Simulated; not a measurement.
# Pb2Se2O6, r2SCAN: a self-consistent calculation at fixed positions

Program: an electronic-structure code (development build), plane waves with its own PAW datasets. The cell is strained, with displaced atoms. It was generated, and needn't be a real material.

## Input

Lengths are in Å, energies in eV and positions fractional. Keys for the starting density, mixing and convergence are left out.

```yaml
crystal:
  lattice:
    - [4.639788, 0.000226, -0.0002]
    - [0.000275, 5.632282, 0.000554]
    - [-1.929605, 0.000545, 6.493141]
  atoms:
    - { symbol: Pb, position: [0.627615, 0.261511, 0.28547] }
    - { symbol: Pb, position: [0.370399, 0.724864, 0.70364] }
    - { symbol: Se, position: [0.103836, 0.74323, 0.184363] }
    - { symbol: Se, position: [0.888009, 0.265947, 0.839838] }
    - { symbol: O, position: [0.67246, 0.720396, 0.123632] }
    - { symbol: O, position: [0.288166, 0.25435, 0.871435] }
    - { symbol: O, position: [0.194254, 0.510739, 0.313445] }
    - { symbol: O, position: [0.788655, 0.982443, 0.667164] }
    - { symbol: O, position: [0.803369, 0.485104, 0.64471] }
    - { symbol: O, position: [0.197562, 0.99714, 0.357421] }
kpoints:
  mp_grid: { grid: [4, 3, 3], shift: [0.5, 0.0, 0.5] }
magnetization:
  spin_polarized: false
scf:
  occupations: { method: fermi_dirac }
  lower_state_search: "off"
hamiltonian:
  pseudopotentials: { kind: paw }
  xc: r2scan
basis:
  ecutwfc: 500
```

## Result

- Free energy: -38202.9237 eV per cell, -3820.2924 eV per atom (its zero depends on the PAW datasets)
- Energy extrapolated to zero smearing: -38202.9237 eV per cell
- Valence electrons: 96
- k-points at the start of the run: 18
- Spin: not polarised

Electrons near each atom are the smooth valence density's integral over a sphere (radii in Å: Pb 1.40, Se 1.40, O 0.95). The spheres may overlap, only waves up to 11 Å⁻¹ are summed, and the values aren't ionic charges.

| Atom | Electrons |
|---|---|
| Pb 1 | 11.69 |
| Pb 2 | 11.71 |
| Se 3 | 16.51 |
| Se 4 | 15.69 |
| O 5 | 5.56 |
| O 6 | 5.61 |
| O 7 | 5.93 |
| O 8 | 5.53 |
| O 9 | 5.67 |
| O 10 | 5.62 |

Long-wave Fourier components of the smooth valence density, as the integral over the cell of the density times exp(-iG·r), in electrons:

| h k l | d, Å | Re | Im |
|---|---|---|---|
| 0 0 1 | 6.493 | 3.31 | -1.32 |
| 0 1 0 | 5.632 | -5.60 | 0.50 |
| 1 0 0 | 4.447 | 8.93 | 0.12 |
| 1 0 -1 | 4.282 | 16.5 | 1.54 |
| 0 1 1 | 4.255 | 9.30 | -1.99 |
| 0 1 -1 | 4.254 | -12.9 | -2.67 |
| 1 1 0 | 3.491 | 18.0 | -0.93 |
| 1 -1 0 | 3.490 | -18.0 | -0.10 |
| 1 1 -1 | 3.409 | -26.6 | 0.41 |
| 1 -1 -1 | 3.409 | 27.4 | 1.04 |
| 1 0 1 | 3.261 | -4.33 | 0.38 |
| 0 0 2 | 3.247 | -34.0 | 0.16 |
| 1 0 -2 | 3.072 | -9.47 | -0.88 |
| 1 1 1 | 2.823 | 17.7 | -1.91 |

This state isn't known to be the ground state.
